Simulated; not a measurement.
# PdTe2, r2SCAN: a self-consistent calculation at fixed positions

Program: an electronic-structure code (development build), plane waves with its own PAW datasets. The cell matches entry 1539191 of the Crystallography Open Database, at 0.986 times its volume per atom.

## Input

Lengths are in Å, energies in eV and positions fractional. Keys for the starting density, mixing and convergence are left out.

```yaml
crystal:
  lattice:
    - [4.00948474, 0.0, 0.0]
    - [-2.00474237, 3.47231532, 0.0]
    - [0.0, 0.0, 5.09447441]
  atoms:
    - { symbol: Pd, position: [0.0, 0.0, 0.0] }
    - { symbol: Te, position: [0.3333, 0.6667, 0.25] }
    - { symbol: Te, position: [0.6667, 0.3333, 0.75] }
kpoints:
  mp_grid: { grid: [5, 5, 4], shift: [0.0, 0.0, 0.0] }
magnetization:
  spin_polarized: false
scf:
  occupations: { method: gaussian, width: 0.0101 }
  lower_state_search: "off"
hamiltonian:
  pseudopotentials: { kind: paw }
  xc: r2scan
basis:
  ecutwfc: 500
```

## Result

- Free energy: -20976.2595 eV per cell, -6992.0865 eV per atom (its zero depends on the PAW datasets)
- Energy extrapolated to zero smearing: -20976.2594 eV per cell
- Valence electrons: 50
- k-points at the start of the run: 33
- Spin: not polarised

Electrons near each atom are the smooth valence density's integral over a sphere (radii in Å: Pd 1.40, Te 1.40). The spheres may overlap, only waves up to 11 Å⁻¹ are summed, and the values aren't ionic charges.

| Atom | Electrons |
|---|---|
| Pd 1 | 17.59 |
| Te 2 | 14.14 |
| Te 3 | 14.14 |

Long-wave Fourier components of the smooth valence density, as its integral over the cell times exp(-iG·r), in electrons:

| h k l | d, Å | Re | Im |
|---|---|---|---|
| 0 0 1 | 5.095 | 15.3 | 0.00 |
| 1 -1 0 | 3.472 | 2.42 | 0.00 |
| 0 1 0 | 3.472 | 2.43 | 0.00 |
| 1 0 0 | 3.472 | 2.43 | 0.00 |
| 1 -1 1 | 2.869 | 26.8 | 0.00 |
| 1 -1 -1 | 2.869 | -4.36 | 0.00 |
| 0 1 1 | 2.869 | 26.8 | 0.00 |
| 0 1 -1 | 2.869 | -4.36 | 0.00 |
| 1 0 1 | 2.869 | -4.36 | 0.00 |
| 1 0 -1 | 2.869 | 26.8 | 0.00 |
| 0 0 2 | 2.547 | -5.96 | 0.00 |
| 1 -1 2 | 2.054 | 13.8 | 0.00 |
| 1 -1 -2 | 2.054 | 13.9 | 0.00 |
| 0 1 2 | 2.054 | 13.8 | 0.00 |

This state isn't known to be the ground state.
